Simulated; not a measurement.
# Nb2Au4S7K2, PBE: a self-consistent calculation at fixed positions

Program: an electronic-structure code (development build), plane waves with its own PAW datasets. The cell is a crystal's, with a point defect. It was generated, and needn't be a real material.

## Input

Lengths are in Å, energies in eV and positions fractional. Keys for the starting density, mixing and convergence are left out.

```yaml
crystal:
  lattice:
    - [-7.525368, -0.100863, -0.219139]
    - [0.162327, 0.124502, 5.760302]
    - [0.205121, 9.260008, 3.086713]
  atoms:
    - { symbol: Nb, position: [0.749355, 0.393754, 0.228857] }
    - { symbol: Nb, position: [0.248827, 0.609403, 0.776799] }
    - { symbol: Au, position: [0.00276, 0.47823, 0.998685] }
    - { symbol: Au, position: [0.506653, 0.489417, 0.990864] }
    - { symbol: S, position: [0.746568, 0.743215, 0.013222] }
    - { symbol: K, position: [0.75467, 0.933603, 0.633102] }
    - { symbol: K, position: [0.252137, 0.556142, 0.362231] }
    - { symbol: S, position: [0.758627, 0.533239, 0.437579] }
    - { symbol: S, position: [0.250858, 0.967082, 0.573795] }
    - { symbol: Au, position: [0.751397, 0.884817, 0.207369] }
    - { symbol: Au, position: [0.254922, 0.109701, 0.786486] }
    - { symbol: S, position: [0.006146, 0.149388, 0.219129] }
    - { symbol: S, position: [0.984141, 0.358063, 0.778738] }
    - { symbol: S, position: [0.491423, 0.140177, 0.217844] }
    - { symbol: S, position: [0.50942, 0.350566, 0.783299] }
kpoints:
  mp_grid: { grid: [3, 4, 2], shift: [0.5, 0.0, 0.5] }
magnetization:
  spin_polarized: false
scf:
  occupations: { method: fermi_dirac }
  lower_state_search: "off"
hamiltonian:
  pseudopotentials: { kind: paw }
  xc: pbe
basis:
  ecutwfc: 420
```

## Result

- Free energy: -71099.0722 eV per cell, -4739.9381 eV per atom (its zero depends on the PAW datasets)
- Energy extrapolated to zero smearing: -71099.0455 eV per cell
- Valence electrons: 162
- k-points at the start of the run: 12
- Spin: not polarised

Electrons near each atom are the smooth valence density's integral over a sphere (radii in Å: Nb 1.40, Au 1.40, S 1.32, K 1.40). The spheres may overlap, only waves up to 11 Å⁻¹ are summed, and the values aren't ionic charges.

| Atom | Electrons |
|---|---|
| Nb 1 | 11.50 |
| Nb 2 | 11.39 |
| Au 3 | 17.96 |
| Au 4 | 18.07 |
| S 5 | 5.63 |
| K 6 | 7.79 |
| K 7 | 7.78 |
| S 8 | 5.31 |
| S 9 | 5.35 |
| Au 10 | 18.09 |
| Au 11 | 17.96 |
| S 12 | 5.44 |
| S 13 | 5.35 |
| S 14 | 5.38 |
| S 15 | 5.43 |

Long-wave Fourier components of the smooth valence density, as its integral over the cell times exp(-iG·r), in electrons:

| h k l | d, Å | Re | Im |
|---|---|---|---|
| 0 0 1 | 9.189 | 37.2 | 1.10 |
| 1 0 0 | 7.514 | -0.05 | 5.95 |
| 1 0 -1 | 5.890 | -45.9 | 6.30 |
| 1 0 1 | 5.747 | 44.4 | 3.90 |
| 0 1 1 | 5.555 | -21.0 | -3.98 |
| 0 1 0 | 5.421 | -23.9 | -5.52 |
| 1 -1 -1 | 4.606 | -2.23 | -1.26 |
| 0 0 2 | 4.595 | -22.0 | 0.48 |
| 1 -1 0 | 4.495 | 11.6 | 2.87 |
| 1 1 1 | 4.340 | 1.26 | -2.60 |
| 1 1 0 | 4.304 | -12.4 | 1.72 |
| 0 1 2 | 4.285 | -28.7 | -11.2 |
| 0 1 -1 | 4.105 | -32.6 | -7.59 |
| 1 0 -2 | 3.964 | -25.0 | 6.66 |

This state isn't known to be the ground state.
